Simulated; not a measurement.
# Mn2Se4Cs4, PBE: a self-consistent calculation at fixed positions

Program: an electronic-structure code (development build), plane waves with its own PAW datasets. The cell is a slab in vacuum. It was generated, and needn't be a real material.

## Input

Lengths are in Å, energies in eV and positions fractional. Keys for the starting density, mixing and convergence are left out.

```yaml
crystal:
  lattice:
    - [6.664775, 0.0, 0.0]
    - [-0.028609, 7.89206, 0.0]
    - [0.0, 0.0, 21.30644069]
  atoms:
    - { symbol: Mn, position: [0.487976, 0.248113, 0.48508409] }
    - { symbol: Mn, position: [0.996117, 0.236578, 0.50816526] }
    - { symbol: Se, position: [0.225389, 0.42222, 0.41927254] }
    - { symbol: Se, position: [0.278712, 0.062257, 0.56577435] }
    - { symbol: Se, position: [0.781709, 0.416754, 0.56810256] }
    - { symbol: Se, position: [0.716348, 0.101787, 0.4439684] }
    - { symbol: Cs, position: [0.221493, 0.632342, 0.6010596] }
    - { symbol: Cs, position: [0.25808, 0.89047, 0.3989404] }
    - { symbol: Cs, position: [0.774426, 0.605886, 0.40985801] }
    - { symbol: Cs, position: [0.74174, 0.907807, 0.59646023] }
kpoints:
  mp_grid: { grid: [3, 3, 1], shift: [0.5, 0.0, 0.0] }
magnetization:
  spin_polarized: false
scf:
  occupations: { method: cold, width: 0.1951 }
  lower_state_search: "off"
hamiltonian:
  pseudopotentials: { kind: paw }
  xc: pbe
efield:
  axis: 3
  dipole_correction: true
basis:
  ecutwfc: 420
```

## Result

- Free energy: -52359.8212 eV per cell, -5235.9821 eV per atom (its zero depends on the PAW datasets)
- Energy extrapolated to zero smearing: -52359.8076 eV per cell
- Valence electrons: 130
- k-points at the start of the run: 5
- Spin: not polarised

Electrons near each atom are the smooth valence density's integral over a sphere (radii in Å: Mn 1.40, Se 1.40, Cs 1.40). The spheres may overlap, only waves up to 11 Å⁻¹ are summed, and the values aren't ionic charges.

| Atom | Electrons |
|---|---|
| Mn 1 | 14.45 |
| Mn 2 | 14.18 |
| Se 3 | 14.90 |
| Se 4 | 14.95 |
| Se 5 | 14.97 |
| Se 6 | 15.23 |
| Cs 7 | 6.68 |
| Cs 8 | 6.68 |
| Cs 9 | 6.69 |
| Cs 10 | 6.69 |

Long-wave Fourier components of the smooth valence density, as its integral over the cell times exp(-iG·r), in electrons:

| h k l | d, Å | Re | Im |
|---|---|---|---|
| 0 0 1 | 21.306 | -116 | -0.56 |
| 0 0 2 | 10.653 | 80.8 | 1.02 |
| 0 1 0 | 7.892 | 1.99 | -39.2 |
| 0 1 1 | 7.401 | -4.61 | 42.5 |
| 0 1 -1 | 7.401 | -0.61 | 36.8 |
| 0 0 3 | 7.102 | -36.9 | -1.28 |
| 1 0 0 | 6.665 | 1.07 | -1.01 |
| 1 0 1 | 6.361 | -3.46 | 1.99 |
| 1 0 -1 | 6.361 | 2.09 | -2.51 |
| 0 1 2 | 6.341 | 7.60 | -44.5 |
| 0 1 -2 | 6.341 | 0.86 | -35.1 |
| 1 0 2 | 5.650 | 3.58 | -1.06 |
| 1 0 -2 | 5.650 | -4.10 | 7.68 |
| 0 0 4 | 5.327 | -0.83 | 1.31 |

This state isn't known to be the ground state.
